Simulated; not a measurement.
# NiF4Mg2, PBE with spin-orbit coupling: a self-consistent calculation at fixed positions

Program: an electronic-structure code (development build), plane waves with its own PAW datasets. The cell is a known structure type with other elements put in, at an estimated volume. It was generated, and needn't be a real material.

## Input

Lengths are in Å, energies in eV and positions fractional. Keys for the starting density, mixing and convergence are left out.

```yaml
crystal:
  lattice:
    - [0.0, 3.457338, 0.0]
    - [3.457338, 0.0, 0.0]
    - [1.728669, 1.728669, -5.642555]
  atoms:
    - { symbol: Ni, position: [0.0, 0.0, 0.0], spin: 2, spin_axis: [0.28111, 0.28111, -0.91758] }
    - { symbol: F, position: [0.151, 0.151, 0.698] }
    - { symbol: F, position: [0.849, 0.849, 0.302] }
    - { symbol: Mg, position: [0.352, 0.352, 0.296] }
    - { symbol: Mg, position: [0.648, 0.648, 0.704] }
    - { symbol: F, position: [0.0, 0.5, 0.0] }
    - { symbol: F, position: [0.5, 0.0, 0.0] }
kpoints:
  mp_grid: { grid: [5, 5, 3], shift: [0.5, 0.5, 0.0] }
magnetization:
  noncollinear: true
  spin_orbit: true
scf:
  occupations: { method: fermi_dirac }
hamiltonian:
  pseudopotentials: { kind: paw_fr }
  xc: pbe
basis:
  ecutwfc: 420
```

## Result

- Free energy: -12916.3673 eV per cell, -1845.1953 eV per atom (its zero depends on the PAW datasets)
- Energy extrapolated to zero smearing: -12916.3402 eV per cell
- Valence electrons: 66
- k-points at the start of the run: 24
- Spin: spinor wavefunctions
- Total spin moment of the cell: about (0.2, 0.2, -0.8) μB

Electrons near each atom are the smooth valence density's integral over a sphere (radii in Å: Ni 1.38, F 0.96, Mg 1.40). The spheres may overlap, only waves up to 11 Å⁻¹ are summed, and the values aren't ionic charges. The spin moments are the program's own, under a smooth weight round each atom that overlaps its neighbours', so an atom can show some of a neighbour's spin and they needn't add up to the total.

| Atom | Electrons | Spin moment (x, y, z), μB |
|---|---|---|
| Ni 1 | 21.62 | 0.21, 0.21, -0.68 |
| F 2 | 6.84 | 0.03, 0.03, -0.10 |
| F 3 | 6.84 | 0.03, 0.03, -0.10 |
| Mg 4 | 8.91 | 0.00, 0.00, 0.00 |
| Mg 5 | 8.91 | 0.00, 0.00, 0.00 |
| F 6 | 6.97 | 0.04, 0.04, -0.15 |
| F 7 | 6.97 | 0.04, 0.04, -0.15 |

Long-wave Fourier components of the smooth valence density, as its integral over the cell times exp(-iG·r), in electrons:

| h k l | d, Å | Re | Im |
|---|---|---|---|
| 0 0 1 | 5.643 | 20.1 | 0.00 |
| 0 1 0 | 3.306 | 12.1 | 0.00 |
| 0 1 1 | 3.306 | 12.1 | 0.00 |
| 1 0 0 | 3.306 | 12.1 | 0.00 |
| 1 0 1 | 3.306 | 12.1 | 0.00 |
| 0 0 2 | 2.821 | 4.06 | 0.00 |
| 0 1 2 | 2.546 | 15.4 | 0.00 |
| 0 1 -1 | 2.546 | 15.4 | 0.00 |
| 1 0 2 | 2.546 | 15.4 | 0.00 |
| 1 0 -1 | 2.546 | 15.4 | 0.00 |
| 1 1 1 | 2.445 | 25.0 | 0.00 |
| 1 -1 0 | 2.445 | 25.0 | 0.00 |
| 1 1 0 | 2.243 | -3.75 | 0.00 |
| 1 1 2 | 2.243 | -3.75 | 0.00 |

This state isn't known to be the ground state.
